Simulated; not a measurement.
# MnO6MoBa2, PBEsol +U: a self-consistent calculation at fixed positions

Program: an electronic-structure code (development build), plane waves with its own PAW datasets. The cell matches entry 1533568 of the Crystallography Open Database, at 0.974 times its volume per atom.

## Input

Lengths are in Å, energies in eV and positions fractional. Keys for the starting density, mixing and convergence are left out.

```yaml
crystal:
  lattice:
    - [0.0, 4.04891, 4.04891]
    - [4.04891, 0.0, 4.04891]
    - [4.04891, 4.04891, 0.0]
  atoms:
    - { symbol: Mn, position: [0.0, 0.0, 0.0] }
    - { symbol: O, position: [0.7357, 0.2643, 0.2643] }
    - { symbol: O, position: [0.2643, 0.7357, 0.2643] }
    - { symbol: O, position: [0.2643, 0.7357, 0.7357] }
    - { symbol: O, position: [0.7357, 0.2643, 0.7357] }
    - { symbol: O, position: [0.2643, 0.2643, 0.7357] }
    - { symbol: O, position: [0.7357, 0.7357, 0.2643] }
    - { symbol: Mo, position: [0.5, 0.5, 0.5] }
    - { symbol: Ba, position: [0.25, 0.25, 0.25] }
    - { symbol: Ba, position: [0.75, 0.75, 0.75] }
kpoints:
  mp_grid: { grid: [4, 4, 4], shift: [0.0, 0.0, 0.0] }
magnetization:
  spin_polarized: true
scf:
  occupations: { method: fermi_dirac }
hamiltonian:
  pseudopotentials: { kind: paw }
  xc: pbesol
  hubbard:
    projectors: all-electron-ortho-atomic
    sites:
      - { species: Mn, l: d, u_eff: 6.37 }
      - { species: Mo, l: d, u_eff: 2.09 }
    double_counting: amf
basis:
  ecutwfc: 420
```

## Result

- Free energy: -23869.4492 eV per cell, -2386.9449 eV per atom (its zero depends on the PAW datasets)
- Energy extrapolated to zero smearing: -23869.4492 eV per cell
- Valence electrons: 85
- k-points at the start of the run: 36 (the crystal's symmetry wasn't imposed)
- Spin: collinear
- Total spin moment of the cell: about 1.0 μB

Electrons near each atom are the smooth valence density's integral over a sphere (radii in Å: Mn 1.40, O 0.95, Mo 1.40, Ba 1.40). The spheres may overlap, only waves up to 11 Å⁻¹ are summed, and the values aren't ionic charges. The spin moments are the program's own, from other spheres that don't overlap.

| Atom | Electrons | Spin moment, μB |
|---|---|---|
| Mn 1 | 14.35 | 0.80 |
| O 2 | 5.71 | 0.01 |
| O 3 | 5.71 | 0.01 |
| O 4 | 5.71 | 0.01 |
| O 5 | 5.71 | 0.01 |
| O 6 | 5.71 | 0.01 |
| O 7 | 5.71 | 0.01 |
| Mo 8 | 13.94 | 0.01 |
| Ba 9 | 7.41 | 0.00 |
| Ba 10 | 7.41 | 0.00 |

Long-wave Fourier components of the smooth valence density, as its integral over the cell times exp(-iG·r), in electrons:

| h k l | d, Å | Re | Im |
|---|---|---|---|
| 0 0 1 | 4.675 | -0.81 | 0.00 |
| 0 1 0 | 4.675 | -0.81 | 0.00 |
| 1 0 0 | 4.675 | -0.81 | 0.00 |
| 1 1 1 | 4.675 | -0.79 | 0.00 |
| 0 1 1 | 4.049 | 21.3 | 0.00 |
| 1 0 1 | 4.049 | 21.3 | 0.00 |
| 1 1 0 | 4.049 | 21.3 | 0.00 |
| 1 2 1 | 2.863 | 15.0 | 0.00 |
| 2 1 1 | 2.863 | 15.0 | 0.00 |
| 0 1 -1 | 2.863 | 14.9 | 0.00 |
| 1 0 -1 | 2.863 | 14.9 | 0.00 |
| 1 1 2 | 2.863 | 15.0 | 0.00 |
| 1 -1 0 | 2.863 | 14.9 | 0.00 |
| 0 1 2 | 2.442 | 3.79 | 0.00 |

This state isn't known to be the ground state.
